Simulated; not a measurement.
# Ga6Ho2, PBE: a self-consistent calculation at fixed positions

Program: an electronic-structure code (development build), plane waves with its own PAW datasets. The cell is a known structure type with other elements put in, at an estimated volume. It was generated, and needn't be a real material.

## Input

Lengths are in Å, energies in eV and positions fractional. Keys for the starting density, mixing and convergence are left out.

```yaml
crystal:
  lattice:
    - [4.35606583, 0.0, 0.0]
    - [0.0, 8.71213167, 0.0]
    - [0.0, 0.0, 4.35606583]
  atoms:
    - { symbol: Ga, position: [0.0, 0.25, 0.5] }
    - { symbol: Ga, position: [0.0, 0.75, 0.5] }
    - { symbol: Ga, position: [0.5, 0.0, 0.5] }
    - { symbol: Ga, position: [0.5, 0.5, 0.5] }
    - { symbol: Ga, position: [0.5, 0.25, 0.0] }
    - { symbol: Ga, position: [0.5, 0.75, 0.0] }
    - { symbol: Ho, position: [0.0, 0.0, 0.0], spin: 4.0 }
    - { symbol: Ho, position: [0.0, 0.5, 0.0], spin: 4.0 }
kpoints:
  mp_grid: { grid: [4, 2, 4], shift: [0.0, 0.0, 0.0] }
magnetization:
  spin_polarized: true
scf:
  occupations: { method: fermi_dirac }
hamiltonian:
  pseudopotentials: { kind: paw }
  xc: pbe
basis:
  ecutwfc: 420
```

## Result

- Free energy: -45340.8253 eV per cell, -5667.6032 eV per atom (its zero depends on the PAW datasets)
- Energy extrapolated to zero smearing: -45340.7118 eV per cell
- Valence electrons: 120
- k-points at the start of the run: 20 (the crystal's symmetry wasn't imposed)
- Spin: collinear
- Total spin moment of the cell: about 7.2 μB

Electrons near each atom are the smooth valence density's integral over a sphere (radii in Å: Ga 1.40, Ho 1.40). The spheres may overlap, only waves up to 11 Å⁻¹ are summed, and the values aren't ionic charges. The spin moments are the program's own, from other spheres that don't overlap.

| Atom | Electrons | Spin moment, μB |
|---|---|---|
| Ga 1 | 11.88 | -0.01 |
| Ga 2 | 11.88 | -0.01 |
| Ga 3 | 11.88 | -0.01 |
| Ga 4 | 11.88 | -0.01 |
| Ga 5 | 11.88 | -0.01 |
| Ga 6 | 11.88 | -0.01 |
| Ho 7 | 18.90 | 3.60 |
| Ho 8 | 18.90 | 3.60 |

Long-wave Fourier components of the smooth valence density, as its integral over the cell times exp(-iG·r), in electrons:

| h k l | d, Å | Re | Im |
|---|---|---|---|
| 0 2 0 | 4.356 | 11.7 | 0.00 |
| 0 0 1 | 4.356 | 11.7 | 0.00 |
| 1 0 0 | 4.356 | 11.7 | 0.00 |
| 0 2 1 | 3.080 | 8.95 | 0.00 |
| 0 2 -1 | 3.080 | 8.95 | 0.00 |
| 1 2 0 | 3.080 | 8.95 | 0.00 |
| 1 -2 0 | 3.080 | 8.95 | 0.00 |
| 1 0 1 | 3.080 | 8.95 | 0.00 |
| 1 0 -1 | 3.080 | 8.95 | 0.00 |
| 1 2 1 | 2.515 | 72.3 | 0.00 |
| 1 2 -1 | 2.515 | 72.3 | 0.00 |
| 1 -2 1 | 2.515 | 72.3 | 0.00 |
| 1 -2 -1 | 2.515 | 72.4 | 0.00 |
| 0 4 0 | 2.178 | 64.8 | 0.00 |

This state isn't known to be the ground state. An open f shell has many self-consistent states, and a run often ends in a higher one.
